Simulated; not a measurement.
# Mg2Br5, PBE: a self-consistent calculation at fixed positions

Program: an electronic-structure code (development build), plane waves with its own PAW datasets. The cell is a crystal's, with a point defect. It was generated, and needn't be a real material.

## Input

Lengths are in Å, energies in eV and positions fractional. Keys for the starting density, mixing and convergence are left out.

```yaml
crystal:
  lattice:
    - [3.597667, 6.568135, -0.112683]
    - [-4.015398, 6.809312, -0.1354]
    - [0.012892, -0.081285, 4.187519]
  atoms:
    - { symbol: Mg, position: [0.330819, 0.33628, 0.253331] }
    - { symbol: Mg, position: [0.677607, 0.662966, 0.76237] }
    - { symbol: Br, position: [0.395572, 0.910898, 0.257208] }
    - { symbol: Br, position: [0.689023, 0.397829, 0.258708] }
    - { symbol: Br, position: [0.619895, 0.082177, 0.744277] }
    - { symbol: Br, position: [0.910203, 0.695679, 0.245709] }
    - { symbol: Br, position: [0.290134, 0.616105, 0.752381] }
kpoints:
  mp_grid: { grid: [3, 3, 4], shift: [0.5, 0.0, 0.5] }
magnetization:
  spin_polarized: false
scf:
  occupations: { method: fermi_dirac }
  lower_state_search: "off"
hamiltonian:
  pseudopotentials: { kind: paw }
  xc: pbe
basis:
  ecutwfc: 420
```

## Result

- Free energy: -17769.2832 eV per cell, -2538.4690 eV per atom (its zero depends on the PAW datasets)
- Energy extrapolated to zero smearing: -17769.1797 eV per cell
- Valence electrons: 55
- k-points at the start of the run: 18
- Spin: not polarised

Electrons near each atom are the smooth valence density's integral over a sphere (radii in Å: Mg 1.40, Br 1.40). The spheres may overlap, only waves up to 11 Å⁻¹ are summed, and the values aren't ionic charges.

| Atom | Electrons |
|---|---|
| Mg 1 | 8.54 |
| Mg 2 | 8.62 |
| Br 3 | 6.00 |
| Br 4 | 6.02 |
| Br 5 | 6.01 |
| Br 6 | 6.04 |
| Br 7 | 6.01 |

Long-wave Fourier components of the smooth valence density, as its integral over the cell times exp(-iG·r), in electrons:

| h k l | d, Å | Re | Im |
|---|---|---|---|
| 0 1 0 | 6.792 | -10.1 | 6.23 |
| 1 1 0 | 6.675 | -7.56 | 4.17 |
| 1 0 0 | 6.435 | -15.8 | 3.59 |
| 0 0 1 | 4.185 | 0.03 | -4.50 |
| 1 2 0 | 3.950 | 7.54 | -4.34 |
| 1 -1 0 | 3.801 | 5.27 | -4.24 |
| 2 1 0 | 3.740 | 10.4 | -0.11 |
| 1 1 -1 | 3.608 | -4.19 | -3.20 |
| 0 1 -1 | 3.600 | 9.70 | -0.71 |
| 1 0 -1 | 3.532 | 9.09 | 2.63 |
| 0 1 1 | 3.527 | -10.4 | 2.45 |
| 1 1 1 | 3.487 | 3.66 | 2.28 |
| 1 0 1 | 3.485 | -8.69 | -1.59 |
| 0 2 0 | 3.396 | -4.63 | -2.39 |

This state isn't known to be the ground state.
